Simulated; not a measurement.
# Y4Na4B8, r2SCAN: a self-consistent calculation at fixed positions

Program: an electronic-structure code (development build), plane waves with its own PAW datasets. The cell is a known structure type with other elements put in, at an estimated volume. It was generated, and needn't be a real material.

## Input

Lengths are in Å, energies in eV and positions fractional. Keys for the starting density, mixing and convergence are left out.

```yaml
crystal:
  lattice:
    - [-0.069665, 6.58289, 3.305649]
    - [4.919946, 0.0, 3.305649]
    - [5.059275, 0.0, -3.305649]
  atoms:
    - { symbol: "Y", position: [0.624, 0.688, 0.062] }
    - { symbol: "Y", position: [0.376, 0.312, 0.938] }
    - { symbol: Na, position: [0.124, 0.438, 0.312] }
    - { symbol: Na, position: [0.876, 0.562, 0.688] }
    - { symbol: "Y", position: [0.092, 0.954, 0.796] }
    - { symbol: "Y", position: [0.908, 0.046, 0.204] }
    - { symbol: B, position: [0.624, 0.938, 0.272] }
    - { symbol: B, position: [0.624, 0.438, 0.852] }
    - { symbol: B, position: [0.376, 0.062, 0.728] }
    - { symbol: B, position: [0.376, 0.562, 0.148] }
    - { symbol: Na, position: [0.624, 0.188, 0.562] }
    - { symbol: Na, position: [0.376, 0.812, 0.438] }
    - { symbol: B, position: [0.125, 0.1685, 0.0435] }
    - { symbol: B, position: [0.125, 0.7065, 0.5815] }
    - { symbol: B, position: [0.875, 0.8315, 0.9565] }
    - { symbol: B, position: [0.875, 0.2935, 0.4185] }
kpoints:
  mp_grid: { grid: [3, 4, 4], shift: [0.5, 0.0, 0.0] }
magnetization:
  spin_polarized: false
scf:
  occupations: { method: fermi_dirac }
  lower_state_search: "off"
hamiltonian:
  pseudopotentials: { kind: paw }
  xc: r2scan
basis:
  ecutwfc: 500
```

## Result

- Free energy: -22620.2539 eV per cell, -1413.7659 eV per atom (its zero depends on the PAW datasets)
- Energy extrapolated to zero smearing: -22620.0948 eV per cell
- Valence electrons: 104
- k-points at the start of the run: 26
- Spin: not polarised

Electrons near each atom are the smooth valence density's integral over a sphere (radii in Å: Y 1.40, Na 1.40, B 1.15). The spheres may overlap, only waves up to 11 Å⁻¹ are summed, and the values aren't ionic charges.

| Atom | Electrons |
|---|---|
| Y 1 | 9.69 |
| Y 2 | 9.69 |
| Na 3 | 8.74 |
| Na 4 | 8.74 |
| Y 5 | 9.68 |
| Y 6 | 9.68 |
| B 7 | 2.63 |
| B 8 | 2.63 |
| B 9 | 2.63 |
| B 10 | 2.63 |
| Na 11 | 8.72 |
| Na 12 | 8.72 |
| B 13 | 2.71 |
| B 14 | 2.71 |
| B 15 | 2.71 |
| B 16 | 2.71 |

Long-wave Fourier components of the smooth valence density, as its integral over the cell times exp(-iG·r), in electrons:

| h k l | d, Å | Re | Im |
|---|---|---|---|
| 1 0 0 | 6.583 | 2.33 | 0.00 |
| 0 0 1 | 5.126 | 2.12 | 0.00 |
| 1 0 -1 | 5.126 | -2.12 | 0.00 |
| 0 1 0 | 5.042 | 2.00 | 0.00 |
| 1 1 0 | 5.042 | 2.00 | 0.00 |
| 1 -1 -1 | 3.976 | 2.28 | 0.00 |
| 1 1 1 | 3.976 | -2.27 | 0.00 |
| 2 0 -1 | 3.446 | 2.80 | 0.00 |
| 1 0 1 | 3.446 | -2.80 | 0.00 |
| 1 -1 0 | 3.420 | 1.22 | 0.00 |
| 2 1 0 | 3.420 | 1.21 | 0.00 |
| 2 0 0 | 3.291 | 5.39 | 0.00 |
| 0 1 -1 | 2.954 | -1.41 | 0.00 |
| 2 1 -1 | 2.954 | 1.41 | 0.00 |

This state isn't known to be the ground state.
